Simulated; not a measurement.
# Ta4P6O7Au2, PBE: a self-consistent calculation at fixed positions

Program: an electronic-structure code (development build), plane waves with its own PAW datasets. The cell is a stack of two films. It was generated, and needn't be a real material.

## Input

Lengths are in Å, energies in eV and positions fractional. Keys for the starting density, mixing and convergence are left out.

```yaml
crystal:
  lattice:
    - [5.909637, -0.042248, -0.001993]
    - [0.348814, -4.737577, 0.006832]
    - [-0.003537, -0.015479, 10.377896]
  atoms:
    - { symbol: Ta, position: [0.294158, 0.344476, 0.116947] }
    - { symbol: Ta, position: [0.475146, 0.812114, 0.320952] }
    - { symbol: Ta, position: [0.768803, 0.12042, 0.115987] }
    - { symbol: Ta, position: [0.947694, 0.601625, 0.35191] }
    - { symbol: P, position: [0.300087, 0.823725, 0.117182] }
    - { symbol: P, position: [0.42865, 0.343214, 0.339412] }
    - { symbol: P, position: [0.802983, 0.619078, 0.126669] }
    - { symbol: P, position: [0.933774, 0.097423, 0.324927] }
    - { symbol: O, position: [0.940789, 0.03846, 0.886137] }
    - { symbol: O, position: [0.317423, 0.296103, 0.943911] }
    - { symbol: O, position: [0.974135, 0.67404, 0.715445] }
    - { symbol: O, position: [0.551212, 0.752068, 0.856126] }
    - { symbol: O, position: [0.197223, 0.211947, 0.610531] }
    - { symbol: Au, position: [0.320986, 0.448333, 0.744705] }
    - { symbol: Au, position: [0.82942, 0.351043, 0.563854] }
    - { symbol: P, position: [0.337872, 0.94357, 0.542223] }
    - { symbol: P, position: [0.767115, 0.827118, 0.811347] }
    - { symbol: O, position: [0.483131, 0.666956, 0.58774] }
    - { symbol: O, position: [0.653503, 0.150465, 0.716233] }
kpoints:
  mp_grid: { grid: [3, 4, 2], shift: [0.5, 0.0, 0.5] }
magnetization:
  spin_polarized: false
scf:
  occupations: { method: fermi_dirac }
  lower_state_search: "off"
hamiltonian:
  pseudopotentials: { kind: paw }
  xc: pbe
basis:
  ecutwfc: 420
```

## Result

- Free energy: -74522.9965 eV per cell, -3922.2630 eV per atom (its zero depends on the PAW datasets)
- Energy extrapolated to zero smearing: -74522.8355 eV per cell
- Valence electrons: 162
- k-points at the start of the run: 12
- Spin: not polarised

Electrons near each atom are the smooth valence density's integral over a sphere (radii in Å: Ta 1.40, P 1.39, O 0.95, Au 1.40). The spheres may overlap, only waves up to 11 Å⁻¹ are summed, and the values aren't ionic charges.

| Atom | Electrons |
|---|---|
| Ta 1 | 11.83 |
| Ta 2 | 11.51 |
| Ta 3 | 11.26 |
| Ta 4 | 11.32 |
| P 5 | 4.91 |
| P 6 | 4.88 |
| P 7 | 4.87 |
| P 8 | 4.93 |
| O 9 | 5.61 |
| O 10 | 5.65 |
| O 11 | 5.65 |
| O 12 | 5.92 |
| O 13 | 5.79 |
| Au 14 | 17.85 |
| Au 15 | 17.80 |
| P 16 | 6.37 |
| P 17 | 7.82 |
| O 18 | 5.76 |
| O 19 | 5.58 |

Long-wave Fourier components of the smooth valence density, as its integral over the cell times exp(-iG·r), in electrons:

| h k l | d, Å | Re | Im |
|---|---|---|---|
| 0 0 1 | 10.378 | -10.7 | 8.14 |
| 1 0 0 | 5.891 | -6.53 | 0.47 |
| 0 0 2 | 5.189 | -17.7 | -15.7 |
| 1 0 -1 | 5.125 | -11.3 | -5.50 |
| 1 0 1 | 5.121 | -0.58 | -11.1 |
| 0 1 0 | 4.735 | -18.7 | -14.0 |
| 0 1 1 | 4.313 | 21.3 | -13.6 |
| 0 1 -1 | 4.303 | 5.06 | 8.04 |
| 1 0 -2 | 3.895 | 7.37 | 8.73 |
| 1 0 2 | 3.892 | 8.68 | 7.19 |
| 1 1 0 | 3.845 | -4.03 | 6.19 |
| 1 1 1 | 3.607 | -10.3 | 29.7 |
| 1 1 -1 | 3.603 | 8.73 | 19.2 |
| 1 -1 0 | 3.553 | 3.20 | 21.3 |

This state isn't known to be the ground state.
